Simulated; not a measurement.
# Mn, PBE: a self-consistent calculation at fixed positions

Program: an electronic-structure code (development build), plane waves with its own PAW datasets. The system is an isolated atom, molecule or cluster in a periodic box.

## Input

Lengths are in Å, energies in eV and positions fractional. Keys for the starting density, mixing and convergence are left out.

```yaml
crystal:
  lattice:
    - [7.636171, 0.0, 0.0]
    - [0.0, 8.046503, 0.0]
    - [0.0, 0.0, 7.993]
  atoms:
    - { symbol: Mn, position: [0.5, 0.5, 0.5], spin: -0.53 }
kpoints:
  mp_grid: { grid: [1, 1, 1], shift: [0.0, 0.0, 0.0] }
magnetization:
  spin_polarized: true
scf:
  occupations: { method: gaussian, width: 0.1289 }
  lower_state_search: "off"
hamiltonian:
  pseudopotentials: { kind: paw }
  xc: pbe
basis:
  ecutwfc: 420
```

## Result

- Free energy: -3895.0397 eV per cell, -3895.0397 eV per atom (its zero depends on the PAW datasets)
- Valence electrons: 15
- Spin: collinear
- Total spin moment of the cell: about -5.0 μB

Electrons near each atom are the smooth valence density's integral over a sphere (radii in Å: Mn 1.40). The spheres may overlap, only waves up to 11 Å⁻¹ are summed, and the values aren't ionic charges. The spin moments are the program's own, from other spheres that don't overlap.

| Atom | Electrons | Spin moment, μB |
|---|---|---|
| Mn 1 | 13.52 | -5.02 |

Long-wave Fourier components of the smooth valence density, as its integral over the cell times exp(-iG·r), in electrons:

| h k l | d, Å | Re | Im |
|---|---|---|---|
| 0 1 0 | 8.046 | -13.9 | 0.00 |
| 0 0 1 | 7.993 | -13.9 | 0.00 |
| 1 0 0 | 7.636 | -13.8 | 0.00 |
| 0 1 1 | 5.671 | 13.1 | 0.00 |
| 0 1 -1 | 5.671 | 13.1 | 0.00 |
| 1 1 0 | 5.539 | 13.0 | 0.00 |
| 1 -1 0 | 5.539 | 13.0 | 0.00 |
| 1 0 1 | 5.521 | 13.0 | 0.00 |
| 1 0 -1 | 5.521 | 13.0 | 0.00 |
| 1 1 1 | 4.553 | -12.3 | 0.00 |
| 1 1 -1 | 4.553 | -12.3 | 0.00 |
| 1 -1 1 | 4.553 | -12.3 | 0.00 |
| 1 -1 -1 | 4.553 | -12.3 | 0.00 |
| 0 2 0 | 4.023 | 11.8 | 0.00 |

This state isn't known to be the ground state.
